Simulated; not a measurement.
# Y6C3B2Br3, a composed functional: a self-consistent calculation at fixed positions

Program: an electronic-structure code (development build), plane waves with its own PAW datasets. The cell is a known structure type with other elements put in, at an estimated volume. It was generated, and needn't be a real material.

## Input

Lengths are in Å, energies in eV and positions fractional. Keys for the starting density, mixing and convergence are left out.

```yaml
crystal:
  lattice:
    - [8.439648, 0.0, 0.0]
    - [0.0, 3.756733, 0.0]
    - [-3.842061, 0.0, 9.261832]
  atoms:
    - { symbol: "Y", position: [0.37219, 0.5, 0.22227] }
    - { symbol: "Y", position: [0.62781, 0.5, 0.77773] }
    - { symbol: "Y", position: [0.28665, 0.0, 0.48357] }
    - { symbol: "Y", position: [0.71335, 0.0, 0.51643] }
    - { symbol: C, position: [0.5, 0.5, 0.5] }
    - { symbol: B, position: [0.0928, 0.0, 0.065] }
    - { symbol: B, position: [0.9072, 0.0, 0.935] }
    - { symbol: Br, position: [0.65045, 0.0, 0.18683] }
    - { symbol: Br, position: [0.34955, 0.0, 0.81317] }
    - { symbol: Br, position: [0.0, 0.5, 0.5] }
    - { symbol: "Y", position: [0.94329, 0.5, 0.16333] }
    - { symbol: "Y", position: [0.05671, 0.5, 0.83667] }
    - { symbol: C, position: [0.1673, 0.0, 0.2264] }
    - { symbol: C, position: [0.8327, 0.0, 0.7736] }
kpoints:
  mp_grid: { grid: [3, 5, 2], shift: [0.0, 0.0, 0.5] }
magnetization:
  spin_polarized: false
scf:
  occupations: { method: fermi_dirac }
  lower_state_search: "off"
hamiltonian:
  pseudopotentials: { kind: paw }
  xc: { exchange: { slater: 0.22, pbe: 0.78 }, correlation: pbe }
basis:
  ecutwfc: 420
```

## Result

- Free energy: -32226.3998 eV per cell, -2301.8857 eV per atom (its zero depends on the PAW datasets)
- Energy extrapolated to zero smearing: -32226.3058 eV per cell
- Valence electrons: 105
- k-points at the start of the run: 9
- Spin: not polarised

Electrons near each atom are the smooth valence density's integral over a sphere (radii in Å: Y 1.40, C 1.06, B 1.15, Br 1.40). The spheres may overlap, only waves up to 11 Å⁻¹ are summed, and the values aren't ionic charges.

| Atom | Electrons |
|---|---|
| Y 1 | 8.88 |
| Y 2 | 8.88 |
| Y 3 | 8.94 |
| Y 4 | 8.94 |
| C 5 | 3.55 |
| B 6 | 3.41 |
| B 7 | 3.41 |
| Br 8 | 6.10 |
| Br 9 | 6.10 |
| Br 10 | 6.12 |
| Y 11 | 8.90 |
| Y 12 | 8.90 |
| C 13 | 3.93 |
| C 14 | 3.93 |

Long-wave Fourier components of the smooth valence density, as its integral over the cell times exp(-iG·r), in electrons:

| h k l | d, Å | Re | Im |
|---|---|---|---|
| 0 0 1 | 9.262 | -5.10 | 0.00 |
| 1 0 0 | 7.795 | 3.70 | 0.00 |
| 1 0 -1 | 7.559 | 19.6 | 0.00 |
| 1 0 1 | 5.082 | 2.15 | 0.00 |
| 1 0 -2 | 4.888 | -1.68 | 0.00 |
| 0 0 2 | 4.631 | -8.24 | 0.00 |
| 2 0 -1 | 4.216 | 2.60 | 0.00 |
| 2 0 0 | 3.898 | 0.58 | 0.00 |
| 2 0 -2 | 3.780 | -4.33 | 0.00 |
| 0 1 0 | 3.757 | -2.30 | 0.00 |
| 0 1 1 | 3.481 | -7.46 | 0.00 |
| 0 1 -1 | 3.481 | -7.46 | 0.00 |
| 1 0 2 | 3.444 | 7.62 | 0.00 |
| 1 1 0 | 3.384 | -4.98 | 0.00 |

This state isn't known to be the ground state.
